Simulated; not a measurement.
# Fe2Sb4, PBE: a self-consistent calculation at fixed positions

Program: an electronic-structure code (development build), plane waves with its own PAW datasets. The cell is strained, with displaced atoms. It was generated, and needn't be a real material.

## Input

Lengths are in Å, energies in eV and positions fractional. Keys for the starting density, mixing and convergence are left out.

```yaml
crystal:
  lattice:
    - [5.783273, -0.072726, -0.028707]
    - [-0.081514, 6.629077, 0.028475]
    - [-0.015736, 0.013926, 3.20412]
  atoms:
    - { symbol: Fe, position: [0.001538, 0.999011, 0.99356] }
    - { symbol: Fe, position: [0.499587, 0.498445, 0.504707] }
    - { symbol: Sb, position: [0.195532, 0.354027, 0.992695] }
    - { symbol: Sb, position: [0.809753, 0.638051, 0.9861] }
    - { symbol: Sb, position: [0.688281, 0.137691, 0.512604] }
    - { symbol: Sb, position: [0.30861, 0.849394, 0.490016] }
kpoints:
  mp_grid: { grid: [3, 3, 6], shift: [0.5, 0.5, 0.0] }
magnetization:
  spin_polarized: false
scf:
  occupations: { method: fermi_dirac, width: 0.0351 }
  lower_state_search: "off"
hamiltonian:
  pseudopotentials: { kind: paw }
  xc: pbe
basis:
  ecutwfc: 420
```

## Result

- Free energy: -34898.9343 eV per cell, -5816.4891 eV per atom (its zero depends on the PAW datasets)
- Energy extrapolated to zero smearing: -34898.9301 eV per cell
- Valence electrons: 92
- k-points at the start of the run: 28
- Spin: not polarised

Electrons near each atom are the smooth valence density's integral over a sphere (radii in Å: Fe 1.40, Sb 1.40). The spheres may overlap, only waves up to 11 Å⁻¹ are summed, and the values aren't ionic charges.

| Atom | Electrons |
|---|---|
| Fe 1 | 15.88 |
| Fe 2 | 15.96 |
| Sb 3 | 13.21 |
| Sb 4 | 13.20 |
| Sb 5 | 13.18 |
| Sb 6 | 13.18 |

Long-wave Fourier components of the smooth valence density, as the integral over the cell of the density times exp(-iG·r), in electrons:

| h k l | d, Å | Re | Im |
|---|---|---|---|
| 0 1 0 | 6.627 | -0.29 | 0.19 |
| 1 0 0 | 5.782 | -0.45 | -0.42 |
| 1 -1 0 | 4.411 | 16.9 | -0.12 |
| 1 1 0 | 4.304 | 16.9 | 0.51 |
| 0 2 0 | 3.314 | 15.6 | -0.19 |
| 0 0 1 | 3.204 | -0.01 | 2.25 |
| 1 -2 0 | 2.906 | -30.9 | 2.06 |
| 0 1 1 | 2.894 | 1.84 | -1.03 |
| 2 0 0 | 2.891 | -2.99 | 0.03 |
| 0 1 -1 | 2.875 | 0.48 | -0.06 |
| 1 2 0 | 2.845 | 30.8 | 1.77 |
| 1 0 -1 | 2.814 | 35.7 | -0.58 |
| 1 0 1 | 2.791 | 32.7 | 0.33 |
| 2 -1 0 | 2.674 | 17.2 | -1.18 |

This state isn't known to be the ground state. Spin polarisation was switched off, and a magnetic state may lie much lower.
